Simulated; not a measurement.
# GeKF6P, a composed functional: a self-consistent calculation at fixed positions

Program: an electronic-structure code (development build), plane waves with its own PAW datasets. The cell is a crystal's, with a point defect. It was generated, and needn't be a real material.

## Input

Lengths are in Å, energies in eV and positions fractional. Keys for the starting density, mixing and convergence are left out.

```yaml
crystal:
  lattice:
    - [4.942265, -0.049221, -0.127453]
    - [-0.738283, 4.929218, -0.116615]
    - [-0.806176, -0.923864, 4.938243]
  atoms:
    - { symbol: Ge, position: [0.046074, 0.022501, 0.012132] }
    - { symbol: K, position: [0.488401, 0.492183, 0.49597] }
    - { symbol: F, position: [0.761488, 0.73195, 0.082789] }
    - { symbol: F, position: [0.084731, 0.740435, 0.733664] }
    - { symbol: F, position: [0.703312, 0.044337, 0.752067] }
    - { symbol: F, position: [0.22796, 0.249988, 0.890207] }
    - { symbol: F, position: [0.265587, 0.910742, 0.273083] }
    - { symbol: F, position: [0.931601, 0.256327, 0.274796] }
    - { symbol: P, position: [0.025682, 0.065445, 0.526508] }
kpoints:
  mp_grid: { grid: [4, 4, 4], shift: [0.5, 0.0, 0.5] }
magnetization:
  spin_polarized: false
scf:
  occupations: { method: fermi_dirac }
  lower_state_search: "off"
hamiltonian:
  pseudopotentials: { kind: paw }
  xc: { exchange: r2scan, correlation: pbesol }
basis:
  ecutwfc: 500
```

## Result

- Free energy: -11478.4421 eV per cell, -1275.3825 eV per atom (its zero depends on the PAW datasets)
- Energy extrapolated to zero smearing: -11478.4068 eV per cell
- Valence electrons: 70
- k-points at the start of the run: 32
- Spin: not polarised

Electrons near each atom are the smooth valence density's integral over a sphere (radii in Å: Ge 1.40, K 1.40, F 0.96, P 1.39). The spheres may overlap, only waves up to 11 Å⁻¹ are summed, and the values aren't ionic charges.

| Atom | Electrons |
|---|---|
| Ge 1 | 15.29 |
| K 2 | 7.86 |
| F 3 | 6.73 |
| F 4 | 6.77 |
| F 5 | 6.75 |
| F 6 | 6.94 |
| F 7 | 6.80 |
| F 8 | 6.86 |
| P 9 | 5.28 |

Long-wave Fourier components of the smooth valence density, as its integral over the cell times exp(-iG·r), in electrons:

| h k l | d, Å | Re | Im |
|---|---|---|---|
| 0 0 1 | 4.888 | 9.33 | 0.53 |
| 0 1 0 | 4.810 | 17.6 | -1.36 |
| 1 0 0 | 4.768 | 17.3 | -4.84 |
| 0 1 -1 | 3.866 | 13.1 | -0.38 |
| 1 0 -1 | 3.854 | 12.9 | 0.81 |
| 1 -1 0 | 3.776 | 17.9 | -0.42 |
| 0 1 1 | 3.112 | 11.7 | 0.64 |
| 1 1 0 | 3.096 | 10.9 | -4.65 |
| 1 0 1 | 3.095 | 12.8 | -1.86 |
| 1 1 -1 | 3.022 | 12.4 | -0.23 |
| 1 -1 -1 | 2.993 | 13.0 | -1.71 |
| 1 -1 1 | 2.984 | 11.6 | -1.97 |
| 0 0 2 | 2.444 | -1.85 | 1.15 |
| 0 2 0 | 2.405 | -0.28 | -2.05 |

This state isn't known to be the ground state.
